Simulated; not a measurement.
# O8Ag6As2, a composed functional: a self-consistent calculation at fixed positions

Program: an electronic-structure code (development build), plane waves with its own PAW datasets. The cell is strained, with displaced atoms. It was generated, and needn't be a real material.

## Input

Lengths are in Å, energies in eV and positions fractional. Keys for the starting density, mixing and convergence are left out.

```yaml
crystal:
  lattice:
    - [6.282704, -0.022734, 0.046922]
    - [-0.022734, 6.230255, -0.018071]
    - [0.046922, -0.018071, 6.310153]
  atoms:
    - { symbol: O, position: [0.356555, 0.348719, 0.352965] }
    - { symbol: O, position: [0.843837, 0.160619, 0.147599] }
    - { symbol: O, position: [0.64821, 0.649057, 0.343979] }
    - { symbol: O, position: [0.1484, 0.839537, 0.146508] }
    - { symbol: O, position: [0.336611, 0.646661, 0.647778] }
    - { symbol: O, position: [0.848249, 0.844187, 0.837494] }
    - { symbol: O, position: [0.654545, 0.351967, 0.661442] }
    - { symbol: O, position: [0.161091, 0.146366, 0.85203] }
    - { symbol: Ag, position: [0.506067, 0.242331, 0.005358] }
    - { symbol: Ag, position: [0.763659, 0.997684, 0.497824] }
    - { symbol: Ag, position: [0.508605, 0.756066, 0.985895] }
    - { symbol: Ag, position: [0.249199, 0.997345, 0.496578] }
    - { symbol: Ag, position: [0.999178, 0.507639, 0.248779] }
    - { symbol: Ag, position: [0.013517, 0.506031, 0.754145] }
    - { symbol: As, position: [0.006866, 0.007948, 0.994593] }
    - { symbol: As, position: [0.501473, 0.503895, 0.499624] }
kpoints:
  mp_grid: { grid: [3, 3, 3], shift: [0.0, 0.0, 0.0] }
magnetization:
  spin_polarized: false
scf:
  occupations: { method: fermi_dirac, width: 0.0199 }
  lower_state_search: "off"
hamiltonian:
  pseudopotentials: { kind: paw }
  xc: { exchange: slater, correlation: lda }
basis:
  ecutwfc: 420
```

## Result

- Free energy: -58724.8625 eV per cell, -3670.3039 eV per atom (its zero depends on the PAW datasets)
- Energy extrapolated to zero smearing: -58724.8602 eV per cell
- Valence electrons: 192
- k-points at the start of the run: 14
- Spin: not polarised

Electrons near each atom are the smooth valence density's integral over a sphere (radii in Å: O 0.95, Ag 1.40, As 1.40). The spheres may overlap, only waves up to 11 Å⁻¹ are summed, and the values aren't ionic charges.

| Atom | Electrons |
|---|---|
| O 1 | 5.77 |
| O 2 | 5.68 |
| O 3 | 5.77 |
| O 4 | 5.68 |
| O 5 | 5.75 |
| O 6 | 5.64 |
| O 7 | 5.66 |
| O 8 | 5.84 |
| Ag 9 | 17.83 |
| Ag 10 | 17.81 |
| Ag 11 | 17.81 |
| Ag 12 | 17.80 |
| Ag 13 | 17.82 |
| Ag 14 | 17.84 |
| As 15 | 17.19 |
| As 16 | 17.53 |

Long-wave Fourier components of the smooth valence density, as the integral over the cell of the density times exp(-iG·r), in electrons:

| h k l | d, Å | Re | Im |
|---|---|---|---|
| 0 0 1 | 6.309 | 0.70 | 1.19 |
| 1 0 0 | 6.282 | 1.27 | -0.38 |
| 0 1 0 | 6.230 | 0.63 | 1.78 |
| 1 0 1 | 4.485 | 7.28 | 1.02 |
| 0 1 -1 | 4.446 | 9.36 | -1.95 |
| 1 -1 0 | 4.440 | 6.48 | -0.92 |
| 0 1 1 | 4.421 | 5.86 | -1.32 |
| 1 0 -1 | 4.419 | 4.44 | 0.98 |
| 1 1 0 | 4.408 | 7.02 | 1.71 |
| 1 -1 1 | 3.656 | -6.08 | 0.09 |
| 1 1 1 | 3.624 | -3.14 | -1.12 |
| 1 -1 -1 | 3.606 | -0.61 | -1.25 |
| 1 1 -1 | 3.603 | -3.34 | -1.10 |
| 0 0 2 | 3.155 | 34.0 | 3.40 |

This state isn't known to be the ground state.
